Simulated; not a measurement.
# Au2Cl6, r2SCAN: a self-consistent calculation at fixed positions

Program: an electronic-structure code (development build), plane waves with its own PAW datasets. The cell is a known structure type with other elements put in, then strained and with its atoms displaced. It was generated, and needn't be a real material.

## Input

Lengths are in Å, energies in eV and positions fractional. Keys for the starting density, mixing and convergence are left out.

```yaml
crystal:
  lattice:
    - [3.146028, 5.011288, -0.008479]
    - [3.126405, -4.999021, 0.044059]
    - [4.21844, 0.040603, -6.16028]
  atoms:
    - { symbol: Au, position: [0.139354, 0.859826, 1.1e-05] }
    - { symbol: Au, position: [0.857316, 0.139285, 0.997126] }
    - { symbol: Cl, position: [0.662494, 0.329571, 0.782996] }
    - { symbol: Cl, position: [0.668266, 0.329563, 0.218412] }
    - { symbol: Cl, position: [0.325196, 0.658467, 0.222471] }
    - { symbol: Cl, position: [0.33949, 0.677192, 0.77415] }
    - { symbol: Cl, position: [0.997996, 0.993655, 0.732243] }
    - { symbol: Cl, position: [0.001293, 0.999025, 0.269447] }
kpoints:
  mp_grid: { grid: [4, 4, 3], shift: [0.5, 0.0, 0.0] }
magnetization:
  spin_polarized: false
scf:
  occupations: { method: fermi_dirac }
  lower_state_search: "off"
hamiltonian:
  pseudopotentials: { kind: paw }
  xc: r2scan
basis:
  ecutwfc: 500
```

## Result

- Free energy: -32828.8991 eV per cell, -4103.6124 eV per atom (its zero depends on the PAW datasets)
- Energy extrapolated to zero smearing: -32828.7542 eV per cell
- Valence electrons: 80
- k-points at the start of the run: 24
- Spin: not polarised

Electrons near each atom are the smooth valence density's integral over a sphere (radii in Å: Au 1.40, Cl 1.28). The spheres may overlap, only waves up to 11 Å⁻¹ are summed, and the values aren't ionic charges.

| Atom | Electrons |
|---|---|
| Au 1 | 17.74 |
| Au 2 | 17.72 |
| Cl 3 | 6.12 |
| Cl 4 | 6.11 |
| Cl 5 | 6.11 |
| Cl 6 | 6.11 |
| Cl 7 | 6.17 |
| Cl 8 | 6.15 |

Long-wave Fourier components of the smooth valence density, as the integral over the cell of the density times exp(-iG·r), in electrons:

| h k l | d, Å | Re | Im |
|---|---|---|---|
| 0 0 1 | 6.184 | 36.1 | 0.31 |
| 1 0 1 | 5.126 | 16.1 | 0.15 |
| 0 1 1 | 5.094 | 16.5 | 0.35 |
| 1 -1 0 | 5.005 | -6.34 | -0.23 |
| 0 1 0 | 4.616 | 19.4 | 0.20 |
| 1 0 0 | 4.606 | 18.9 | 0.15 |
| 1 -1 1 | 3.910 | -8.02 | -0.34 |
| 1 -1 -1 | 3.870 | -7.85 | -0.30 |
| 1 0 2 | 3.507 | 15.4 | 0.70 |
| 0 1 2 | 3.483 | 16.4 | 0.28 |
| 1 1 1 | 3.092 | 26.1 | 0.56 |
| 0 0 2 | 3.092 | 3.58 | 0.42 |
| 0 1 -1 | 3.048 | 13.1 | -0.73 |
| 1 0 -1 | 3.036 | 13.1 | 0.64 |

This state isn't known to be the ground state.
